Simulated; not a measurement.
# I4F4O8, PBEsol: a self-consistent calculation at fixed positions

Program: an electronic-structure code (development build), plane waves with its own PAW datasets. The cell is a slab in vacuum. It was generated, and needn't be a real material.

## Input

Lengths are in Å, energies in eV and positions fractional. Keys for the starting density, mixing and convergence are left out.

```yaml
crystal:
  lattice:
    - [5.394105, 0.0, 0.0]
    - [0.073625, 9.466712, 0.0]
    - [0.0, 0.0, 20.57715576]
  atoms:
    - { symbol: I, position: [0.209168, 0.132209, 0.41307944] }
    - { symbol: I, position: [0.304739, 0.38762, 0.56738114] }
    - { symbol: I, position: [0.714048, 0.674806, 0.4907087] }
    - { symbol: I, position: [0.8097, 0.066608, 0.55564719] }
    - { symbol: F, position: [0.364945, 0.988378, 0.45360593] }
    - { symbol: F, position: [0.146414, 0.427671, 0.48619001] }
    - { symbol: F, position: [0.870931, 0.814238, 0.45043733] }
    - { symbol: F, position: [0.639579, 0.375454, 0.41893793] }
    - { symbol: O, position: [0.942815, 0.121935, 0.4598274] }
    - { symbol: O, position: [0.57422, 0.485514, 0.54675886] }
    - { symbol: O, position: [0.44221, 0.665174, 0.44594772] }
    - { symbol: O, position: [0.071453, 0.963036, 0.57084909] }
    - { symbol: O, position: [0.11559, 0.661028, 0.5658735] }
    - { symbol: O, position: [0.396456, 0.225083, 0.53157211] }
    - { symbol: O, position: [0.623226, 0.793012, 0.55118] }
    - { symbol: O, position: [0.902915, 0.225937, 0.58692056] }
kpoints:
  mp_grid: { grid: [4, 2, 1], shift: [0.0, 0.5, 0.0] }
magnetization:
  spin_polarized: false
scf:
  occupations: { method: fermi_dirac }
  lower_state_search: "off"
hamiltonian:
  pseudopotentials: { kind: paw }
  xc: pbesol
efield:
  axis: 3
  dipole_correction: true
  amplitude: -0.22
basis:
  ecutwfc: 420
```

## Result

- Free energy: -37386.8413 eV per cell, -2336.6776 eV per atom (its zero depends on the PAW datasets)
- Energy extrapolated to zero smearing: -37386.6215 eV per cell
- Valence electrons: 144
- k-points at the start of the run: 4
- Spin: not polarised

Electrons near each atom are the smooth valence density's integral over a sphere (radii in Å: I 1.40, F 0.96, O 0.95). The spheres may overlap, only waves up to 11 Å⁻¹ are summed, and the values aren't ionic charges.

| Atom | Electrons |
|---|---|
| I 1 | 15.81 |
| I 2 | 15.95 |
| I 3 | 16.51 |
| I 4 | 16.03 |
| F 5 | 6.74 |
| F 6 | 6.68 |
| F 7 | 6.80 |
| F 8 | 6.48 |
| O 9 | 5.82 |
| O 10 | 5.73 |
| O 11 | 5.69 |
| O 12 | 5.66 |
| O 13 | 5.20 |
| O 14 | 5.72 |
| O 15 | 5.74 |
| O 16 | 5.76 |

Long-wave Fourier components of the smooth valence density, as the integral over the cell of the density times exp(-iG·r), in electrons:

| h k l | d, Å | Re | Im |
|---|---|---|---|
| 0 0 1 | 20.577 | -133 | 4.22 |
| 0 0 2 | 10.289 | 103 | -8.02 |
| 0 1 0 | 9.467 | 5.44 | -14.2 |
| 0 1 1 | 8.600 | -2.98 | 6.76 |
| 0 1 -1 | 8.600 | -5.20 | 15.0 |
| 0 1 2 | 6.966 | -2.30 | 4.56 |
| 0 1 -2 | 6.966 | 3.33 | -9.27 |
| 0 0 3 | 6.859 | -61.9 | 10.8 |
| 0 1 3 | 5.554 | 9.38 | -15.8 |
| 0 1 -3 | 5.554 | -1.26 | -0.50 |
| 1 0 0 | 5.394 | 1.00 | -0.28 |
| 1 0 1 | 5.218 | -3.83 | 1.73 |
| 1 0 -1 | 5.218 | 3.42 | -4.13 |
| 0 0 4 | 5.144 | 20.3 | -12.0 |

This state isn't known to be the ground state.
